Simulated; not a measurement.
# Si4Fe4Co4, PBE: a self-consistent calculation at fixed positions

Program: an electronic-structure code (development build), plane waves with its own PAW datasets. The cell is a known structure type with other elements put in, then strained and with its atoms displaced. It was generated, and needn't be a real material.

## Input

Lengths are in Å, energies in eV and positions fractional. Keys for the starting density, mixing and convergence are left out.

```yaml
crystal:
  lattice:
    - [6.46469, 0.000392, 0.000342]
    - [0.000227, 3.748744, -0.001651]
    - [0.000335, -0.002788, 6.320819]
  atoms:
    - { symbol: Si, position: [0.211324, 0.27534, 0.104936] }
    - { symbol: Si, position: [0.320691, 0.756493, 0.617036] }
    - { symbol: Si, position: [0.708269, 0.2665, 0.390211] }
    - { symbol: Si, position: [0.790948, 0.754078, 0.903888] }
    - { symbol: Fe, position: [0.357385, 0.25473, 0.438741] }
    - { symbol: Fe, position: [0.124974, 0.732595, 0.927867] }
    - { symbol: Fe, position: [0.863052, 0.234016, 0.080433] }
    - { symbol: Fe, position: [0.639787, 0.790538, 0.583654] }
    - { symbol: Co, position: [0.007584, 0.226707, 0.674623] }
    - { symbol: Co, position: [0.481938, 0.717566, 0.170277] }
    - { symbol: Co, position: [0.508013, 0.253437, 0.812916] }
    - { symbol: Co, position: [0.995971, 0.753846, 0.318825] }
kpoints:
  mp_grid: { grid: [3, 5, 3], shift: [0.0, 0.5, 0.5] }
magnetization:
  spin_polarized: false
scf:
  occupations: { method: fermi_dirac }
  lower_state_search: "off"
hamiltonian:
  pseudopotentials: { kind: paw }
  xc: pbe
basis:
  ecutwfc: 420
```

## Result

- Free energy: -40968.3103 eV per cell, -3414.0259 eV per atom (its zero depends on the PAW datasets)
- Energy extrapolated to zero smearing: -40967.9348 eV per cell
- Valence electrons: 148
- k-points at the start of the run: 23
- Spin: not polarised

Electrons near each atom are the smooth valence density's integral over a sphere (radii in Å: Si 1.40, Fe 1.40, Co 1.39). The spheres may overlap, only waves up to 11 Å⁻¹ are summed, and the values aren't ionic charges.

| Atom | Electrons |
|---|---|
| Si 1 | 3.95 |
| Si 2 | 4.17 |
| Si 3 | 3.90 |
| Si 4 | 4.03 |
| Fe 5 | 16.31 |
| Fe 6 | 16.37 |
| Fe 7 | 16.38 |
| Fe 8 | 16.40 |
| Co 9 | 16.41 |
| Co 10 | 16.47 |
| Co 11 | 16.59 |
| Co 12 | 16.46 |

Long-wave Fourier components of the smooth valence density, as the integral over the cell of the density times exp(-iG·r), in electrons:

| h k l | d, Å | Re | Im |
|---|---|---|---|
| 1 0 0 | 6.465 | 0.92 | -0.57 |
| 0 0 1 | 6.321 | -0.11 | 1.59 |
| 1 0 1 | 4.520 | 7.52 | -1.85 |
| 1 0 -1 | 4.519 | 9.60 | 3.30 |
| 0 1 0 | 3.749 | 1.63 | -0.51 |
| 1 1 0 | 3.243 | 3.53 | 5.77 |
| 1 -1 0 | 3.243 | 2.99 | 3.77 |
| 2 0 0 | 3.232 | 41.0 | 1.27 |
| 0 1 -1 | 3.226 | -26.9 | -1.29 |
| 0 1 1 | 3.223 | 17.1 | 7.23 |
| 0 0 2 | 3.160 | -2.89 | -5.22 |
| 1 1 -1 | 2.886 | 31.0 | 4.35 |
| 1 -1 1 | 2.886 | -26.7 | 0.15 |
| 1 1 1 | 2.885 | 28.7 | -5.16 |

This state isn't known to be the ground state. Spin polarisation was switched off, and a magnetic state may lie much lower.
